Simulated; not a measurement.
# Zn, a composed functional: a self-consistent calculation at fixed positions

Program: an electronic-structure code (development build), plane waves with its own PAW datasets. The system is an isolated atom, molecule or cluster in a periodic box.

## Input

Lengths are in Å, energies in eV and positions fractional. Keys for the starting density, mixing and convergence are left out.

```yaml
crystal:
  lattice:
    - [8.343553, 0.0, 0.0]
    - [0.0, 9.170407, 0.0]
    - [0.0, 0.0, 11.582498]
  atoms:
    - { symbol: Zn, position: [0.557001, 0.483726, 0.782805] }
kpoints:
  mp_grid: { grid: [1, 1, 1], shift: [0.0, 0.0, 0.0] }
magnetization:
  spin_polarized: false
scf:
  occupations: { method: gaussian, width: 0.1048 }
  lower_state_search: "off"
hamiltonian:
  pseudopotentials: { kind: paw }
  xc: { exchange: pbe, correlation: pbe }
basis:
  ecutwfc: 420
```

## Result

- Free energy: -3317.9295 eV per cell, -3317.9295 eV per atom (its zero depends on the PAW datasets)
- Energy extrapolated to zero smearing: -3317.9295 eV per cell
- Valence electrons: 12
- k-points at the start of the run: 1
- Spin: not polarised

Electrons near each atom are the smooth valence density's integral over a sphere (radii in Å: Zn 1.40). The spheres may overlap, only waves up to 11 Å⁻¹ are summed, and the values aren't ionic charges.

| Atom | Electrons |
|---|---|
| Zn 1 | 10.82 |

Long-wave Fourier components of the smooth valence density, as its integral over the cell times exp(-iG·r), in electrons:

| h k l | d, Å | Re | Im |
|---|---|---|---|
| 0 0 1 | 11.582 | 2.38 | 11.4 |
| 0 1 0 | 9.170 | -11.4 | -1.17 |
| 1 0 0 | 8.344 | -10.6 | 3.97 |
| 0 1 1 | 7.190 | -1.15 | -11.0 |
| 0 1 -1 | 7.190 | -3.37 | 10.6 |
| 1 0 1 | 6.770 | -5.88 | -9.29 |
| 1 0 -1 | 6.770 | 1.67 | 10.9 |
| 1 1 0 | 6.171 | 10.5 | -2.74 |
| 1 -1 0 | 6.171 | 9.69 | -4.81 |
| 0 0 2 | 5.791 | -9.80 | 4.28 |
| 1 1 1 | 5.447 | 4.70 | 9.44 |
| 1 1 -1 | 5.447 | -0.53 | -10.5 |
| 1 -1 1 | 5.447 | 6.52 | 8.29 |
| 1 -1 -1 | 5.447 | -2.65 | -10.2 |

This state isn't known to be the ground state.
